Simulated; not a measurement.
# Pb2Co2Br2S4, a composed functional: a self-consistent calculation at fixed positions

Program: an electronic-structure code (development build), plane waves with its own PAW datasets. The cell is a known structure type with other elements put in, at an estimated volume. It was generated, and needn't be a real material.

## Input

Lengths are in Å, energies in eV and positions fractional. Keys for the starting density, mixing and convergence are left out.

```yaml
crystal:
  lattice:
    - [0.0, 3.81544329, 0.0]
    - [6.17061318, -1.90772164, 0.0]
    - [0.17020162, 0.0, -9.11286997]
  atoms:
    - { symbol: Pb, position: [0.28313, 0.56626, 0.30409] }
    - { symbol: Pb, position: [0.71687, 0.43374, 0.69591] }
    - { symbol: Co, position: [0.0, 0.0, 0.5] }
    - { symbol: Co, position: [0.0, 0.0, 0.0] }
    - { symbol: Br, position: [0.63792, 0.27584, 0.0724] }
    - { symbol: Br, position: [0.36208, 0.72416, 0.9276] }
    - { symbol: S, position: [0.9196, 0.8392, 0.2559] }
    - { symbol: S, position: [0.0804, 0.1608, 0.7441] }
    - { symbol: S, position: [0.3567, 0.7134, 0.5534] }
    - { symbol: S, position: [0.6433, 0.2866, 0.4466] }
kpoints:
  mp_grid: { grid: [5, 3, 2], shift: [0.5, 0.5, 0.5] }
magnetization:
  spin_polarized: false
scf:
  occupations: { method: gaussian, width: 0.0155 }
  lower_state_search: "off"
hamiltonian:
  pseudopotentials: { kind: paw }
  xc: { exchange: rpbe, correlation: none }
basis:
  ecutwfc: 420
```

## Result

- Free energy: -42799.5331 eV per cell, -4279.9533 eV per atom (its zero depends on the PAW datasets)
- Energy extrapolated to zero smearing: -42799.5324 eV per cell
- Valence electrons: 100
- k-points at the start of the run: 15
- Spin: not polarised

Electrons near each atom are the smooth valence density's integral over a sphere (radii in Å: Pb 1.40, Co 1.39, Br 1.40, S 1.32). The spheres may overlap, only waves up to 11 Å⁻¹ are summed, and the values aren't ionic charges.

| Atom | Electrons |
|---|---|
| Pb 1 | 12.12 |
| Pb 2 | 12.12 |
| Co 3 | 16.18 |
| Co 4 | 16.14 |
| Br 5 | 6.06 |
| Br 6 | 6.06 |
| S 7 | 5.37 |
| S 8 | 5.37 |
| S 9 | 5.36 |
| S 10 | 5.36 |

Long-wave Fourier components of the smooth valence density, as its integral over the cell times exp(-iG·r), in electrons:

| h k l | d, Å | Re | Im |
|---|---|---|---|
| 0 0 1 | 9.113 | -7.92 | 0.00 |
| 0 1 0 | 6.170 | 11.0 | 0.00 |
| 0 1 1 | 5.154 | 15.4 | 0.00 |
| 0 1 -1 | 5.065 | -1.66 | 0.00 |
| 0 0 2 | 4.556 | 17.3 | 0.00 |
| 0 1 2 | 3.698 | 27.6 | 0.00 |
| 1 0 0 | 3.645 | 20.3 | 0.00 |
| 1 -1 0 | 3.645 | 20.3 | 0.00 |
| 0 1 -2 | 3.633 | 40.8 | 0.00 |
| 1 0 1 | 3.391 | -7.84 | 0.00 |
| 1 -1 -1 | 3.391 | -7.84 | 0.00 |
| 1 -1 1 | 3.378 | 9.00 | 0.00 |
| 1 0 -1 | 3.378 | 9.00 | 0.00 |
| 0 2 0 | 3.085 | 22.7 | 0.00 |

This state isn't known to be the ground state.
